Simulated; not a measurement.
# Bi8Y4I4O16, PBE: a self-consistent calculation at fixed positions

Program: an electronic-structure code (development build), plane waves with its own PAW datasets. The cell is strained, with displaced atoms. It was generated, and needn't be a real material.

## Input

Lengths are in Å, energies in eV and positions fractional. Keys for the starting density, mixing and convergence are left out.

```yaml
crystal:
  lattice:
    - [7.873073, 3.937501, -0.004569]
    - [-0.00588, 7.886761, -0.005558]
    - [3.935812, -0.00975, 9.65656]
  atoms:
    - { symbol: Bi, position: [0.382434, 0.05171, 0.738869] }
    - { symbol: Bi, position: [0.377276, 0.552283, 0.739523] }
    - { symbol: Bi, position: [0.8706, 0.317997, 0.747747] }
    - { symbol: Bi, position: [0.884699, 0.810123, 0.737906] }
    - { symbol: Bi, position: [0.098476, 0.173586, 0.264039] }
    - { symbol: Bi, position: [0.131901, 0.686892, 0.254126] }
    - { symbol: Bi, position: [0.620295, 0.440185, 0.260858] }
    - { symbol: Bi, position: [0.636574, 0.924519, 0.248363] }
    - { symbol: "Y", position: [0.002775, 0.005048, 0.996362] }
    - { symbol: "Y", position: [0.999037, 0.502725, 0.007445] }
    - { symbol: "Y", position: [0.502, 0.257634, 0.995133] }
    - { symbol: "Y", position: [0.486542, 0.752932, 0.001846] }
    - { symbol: I, position: [0.247058, 0.375307, 0.502816] }
    - { symbol: I, position: [0.254348, 0.859974, 0.493199] }
    - { symbol: I, position: [0.744132, 0.129168, 0.491782] }
    - { symbol: I, position: [0.738055, 0.645375, 0.503888] }
    - { symbol: O, position: [0.329346, 0.348414, 0.865249] }
    - { symbol: O, position: [0.335739, 0.836374, 0.854238] }
    - { symbol: O, position: [0.808326, 0.097581, 0.854503] }
    - { symbol: O, position: [0.838045, 0.568616, 0.85047] }
    - { symbol: O, position: [0.091768, 0.198135, 0.843923] }
    - { symbol: O, position: [0.071164, 0.713136, 0.850479] }
    - { symbol: O, position: [0.566851, 0.462612, 0.845335] }
    - { symbol: O, position: [0.563717, 0.983837, 0.856744] }
    - { symbol: O, position: [0.190808, 0.410693, 0.150462] }
    - { symbol: O, position: [0.159605, 0.920025, 0.144397] }
    - { symbol: O, position: [0.700279, 0.154158, 0.129917] }
    - { symbol: O, position: [0.659713, 0.682763, 0.153441] }
    - { symbol: O, position: [0.430255, 0.053293, 0.140422] }
    - { symbol: O, position: [0.444153, 0.520962, 0.127229] }
    - { symbol: O, position: [0.936378, 0.294426, 0.142185] }
    - { symbol: O, position: [0.916975, 0.78359, 0.150222] }
kpoints:
  mp_grid: { grid: [3, 3, 2], shift: [0.5, 0.5, 0.0] }
magnetization:
  spin_polarized: false
scf:
  occupations: { method: fermi_dirac }
  lower_state_search: "off"
hamiltonian:
  pseudopotentials: { kind: paw }
  xc: pbe
basis:
  ecutwfc: 420
```

## Result

- Free energy: -153716.9517 eV per cell, -4803.6547 eV per atom (its zero depends on the PAW datasets)
- Energy extrapolated to zero smearing: -153716.9517 eV per cell
- Valence electrons: 328
- k-points at the start of the run: 10
- Spin: not polarised

Electrons near each atom are the smooth valence density's integral over a sphere (radii in Å: Bi 1.40, Y 1.40, I 1.40, O 0.95). The spheres may overlap, only waves up to 11 Å⁻¹ are summed, and the values aren't ionic charges.

| Atom | Electrons |
|---|---|
| Bi 1 | 12.76 |
| Bi 2 | 12.76 |
| Bi 3 | 12.79 |
| Bi 4 | 12.64 |
| Bi 5 | 12.74 |
| Bi 6 | 12.71 |
| Bi 7 | 12.61 |
| Bi 8 | 12.93 |
| Y 9 | 8.86 |
| Y 10 | 8.81 |
| Y 11 | 9.03 |
| Y 12 | 8.81 |
| I 13 | 15.12 |
| I 14 | 15.12 |
| I 15 | 15.12 |
| I 16 | 15.12 |
| O 17 | 5.68 |
| O 18 | 5.69 |
| O 19 | 5.68 |
| O 20 | 5.68 |
| O 21 | 5.69 |
| O 22 | 5.68 |
| O 23 | 5.72 |
| O 24 | 5.66 |
| O 25 | 5.64 |
| O 26 | 5.75 |
| O 27 | 5.66 |
| O 28 | 5.72 |
| O 29 | 5.61 |
| O 30 | 5.69 |
| O 31 | 5.71 |
| O 32 | 5.73 |

Long-wave Fourier components of the smooth valence density, as the integral over the cell of the density times exp(-iG·r), in electrons:

| h k l | d, Å | Re | Im |
|---|---|---|---|
| 0 0 1 | 9.657 | 27.9 | 0.08 |
| 1 0 0 | 7.294 | -1.99 | 1.06 |
| 1 0 1 | 7.292 | 2.24 | -3.21 |
| 0 1 0 | 6.940 | -0.06 | 1.50 |
| 1 1 0 | 6.935 | 4.50 | 2.21 |
| 0 1 -1 | 6.191 | -2.11 | -1.41 |
| 1 1 1 | 6.179 | -0.12 | -1.62 |
| 1 1 -1 | 5.211 | 2.17 | 3.12 |
| 0 1 1 | 5.208 | 2.51 | -6.00 |
| 1 0 -1 | 4.986 | -2.46 | 2.84 |
| 1 0 2 | 4.984 | -3.51 | -2.84 |
| 0 0 2 | 4.829 | -24.6 | -0.38 |
| 0 1 -2 | 4.349 | -3.45 | -2.69 |
| 1 -1 1 | 4.346 | 3.46 | -5.73 |

This state isn't known to be the ground state.
